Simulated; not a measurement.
# Os4Se8, r2SCAN: a self-consistent calculation at fixed positions

Program: an electronic-structure code (development build), plane waves with its own PAW datasets. The cell is a slab in vacuum. It was generated, and needn't be a real material.

## Input

Lengths are in Å, energies in eV and positions fractional. Keys for the starting density, mixing and convergence are left out.

```yaml
crystal:
  lattice:
    - [5.719988, 0.0, 0.0]
    - [-0.197133, 5.714706, 0.0]
    - [0.0, 0.0, 21.59149665]
  atoms:
    - { symbol: Os, position: [0.982482, 0.01755, 0.45573856] }
    - { symbol: Os, position: [0.481861, 0.998901, 0.57923311] }
    - { symbol: Os, position: [0.50196, 0.525803, 0.43376503] }
    - { symbol: Os, position: [0.938527, 0.505526, 0.56673459] }
    - { symbol: Se, position: [0.332503, 0.378458, 0.53718527] }
    - { symbol: Se, position: [0.087168, 0.572022, 0.3936735] }
    - { symbol: Se, position: [0.832969, 0.115824, 0.6063265] }
    - { symbol: Se, position: [0.656599, 0.869455, 0.48447286] }
    - { symbol: Se, position: [0.587815, 0.635251, 0.59659455] }
    - { symbol: Se, position: [0.891132, 0.362411, 0.46351827] }
    - { symbol: Se, position: [0.161047, 0.884909, 0.54423425] }
    - { symbol: Se, position: [0.387639, 0.126383, 0.40403761] }
kpoints:
  mp_grid: { grid: [3, 3, 1], shift: [0.5, 0.5, 0.0] }
magnetization:
  spin_polarized: false
scf:
  occupations: { method: fermi_dirac, width: 0.0139 }
  lower_state_search: "off"
hamiltonian:
  pseudopotentials: { kind: paw }
  xc: r2scan
efield:
  axis: 3
  dipole_correction: true
basis:
  ecutwfc: 500
```

## Result

- Free energy: -89404.7417 eV per cell, -7450.3951 eV per atom (its zero depends on the PAW datasets)
- Energy extrapolated to zero smearing: -89404.7417 eV per cell
- Valence electrons: 192
- k-points at the start of the run: 5
- Spin: not polarised

Electrons near each atom are the smooth valence density's integral over a sphere (radii in Å: Os 1.40, Se 1.40). The spheres may overlap, only waves up to 11 Å⁻¹ are summed, and the values aren't ionic charges.

| Atom | Electrons |
|---|---|
| Os 1 | 15.71 |
| Os 2 | 15.88 |
| Os 3 | 14.95 |
| Os 4 | 15.23 |
| Se 5 | 15.32 |
| Se 6 | 15.18 |
| Se 7 | 15.52 |
| Se 8 | 15.83 |
| Se 9 | 15.71 |
| Se 10 | 16.12 |
| Se 11 | 15.99 |
| Se 12 | 15.08 |

Long-wave Fourier components of the smooth valence density, as the integral over the cell of the density times exp(-iG·r), in electrons:

| h k l | d, Å | Re | Im |
|---|---|---|---|
| 0 0 1 | 21.591 | -171 | 6.18 |
| 0 0 2 | 10.796 | 115 | -10.1 |
| 0 0 3 | 7.197 | -46.9 | 10.5 |
| 1 0 0 | 5.717 | -1.09 | 4.77 |
| 0 1 0 | 5.715 | -0.55 | -2.40 |
| 1 0 1 | 5.526 | -12.9 | -8.77 |
| 1 0 -1 | 5.526 | 13.5 | 0.48 |
| 0 1 1 | 5.524 | -3.62 | 9.49 |
| 0 1 -1 | 5.524 | 3.56 | -5.88 |
| 0 0 4 | 5.398 | -12.1 | -7.39 |
| 1 0 2 | 5.052 | 19.6 | 10.1 |
| 1 0 -2 | 5.052 | -15.8 | -4.71 |
| 0 1 2 | 5.051 | 8.45 | -11.7 |
| 0 1 -2 | 5.051 | -5.29 | 11.0 |

This state isn't known to be the ground state.
